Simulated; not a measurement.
# YIn4Ti2, a composed functional: a self-consistent calculation at fixed positions

Program: an electronic-structure code (development build), plane waves with its own PAW datasets. The cell is disordered. It was generated, and needn't be a real material.

## Input

Lengths are in Å, energies in eV and positions fractional. Keys for the starting density, mixing and convergence are left out.

```yaml
crystal:
  lattice:
    - [5.891496, 0.555474, -0.222527]
    - [-0.510848, 4.385932, -0.770762]
    - [0.019433, -0.810514, 6.046472]
  atoms:
    - { symbol: "Y", position: [0.376131, 0.369902, 0.531032] }
    - { symbol: In, position: [0.898132, 0.091724, 0.27071] }
    - { symbol: In, position: [0.116866, 0.548647, 0.1548] }
    - { symbol: In, position: [0.923039, 0.393629, 0.725881] }
    - { symbol: In, position: [0.167959, 0.967745, 0.868125] }
    - { symbol: Ti, position: [0.589142, 0.555737, 0.137403] }
    - { symbol: Ti, position: [0.66671, 0.932919, 0.83395] }
kpoints:
  mp_grid: { grid: [3, 4, 3], shift: [0.5, 0.5, 0.5] }
magnetization:
  spin_polarized: false
scf:
  occupations: { method: fermi_dirac }
  lower_state_search: "off"
hamiltonian:
  pseudopotentials: { kind: paw }
  xc: { exchange: r2scan, correlation: pbesol }
basis:
  ecutwfc: 500
```

## Result

- Free energy: -31363.2417 eV per cell, -4480.4631 eV per atom (its zero depends on the PAW datasets)
- Energy extrapolated to zero smearing: -31363.1280 eV per cell
- Valence electrons: 87
- k-points at the start of the run: 18
- Spin: not polarised

Electrons near each atom are the smooth valence density's integral over a sphere (radii in Å: Y 1.40, In 1.40, Ti 1.40). The spheres may overlap, only waves up to 11 Å⁻¹ are summed, and the values aren't ionic charges.

| Atom | Electrons |
|---|---|
| Y 1 | 8.88 |
| In 2 | 11.80 |
| In 3 | 11.82 |
| In 4 | 11.86 |
| In 5 | 11.72 |
| Ti 6 | 10.70 |
| Ti 7 | 10.80 |

Long-wave Fourier components of the smooth valence density, as its integral over the cell times exp(-iG·r), in electrons:

| h k l | d, Å | Re | Im |
|---|---|---|---|
| 1 0 0 | 5.913 | 12.1 | 3.07 |
| 0 0 1 | 5.810 | 13.9 | 1.76 |
| 0 1 0 | 4.273 | -4.45 | -4.79 |
| 1 0 -1 | 4.260 | 2.64 | 2.15 |
| 0 1 -1 | 4.080 | 2.85 | 1.71 |
| 1 0 1 | 4.037 | 2.42 | 0.60 |
| 1 -1 0 | 3.514 | 2.63 | 11.3 |
| 1 1 0 | 3.414 | 4.56 | -1.93 |
| 1 1 -1 | 3.371 | -8.02 | 6.76 |
| 1 -1 1 | 3.345 | 4.20 | -9.79 |
| 0 1 1 | 3.033 | 4.83 | 20.0 |
| 2 0 0 | 2.956 | 2.86 | -8.05 |
| 0 0 2 | 2.905 | -17.4 | -2.49 |
| 0 1 -2 | 2.833 | -2.38 | -27.6 |

This state isn't known to be the ground state.
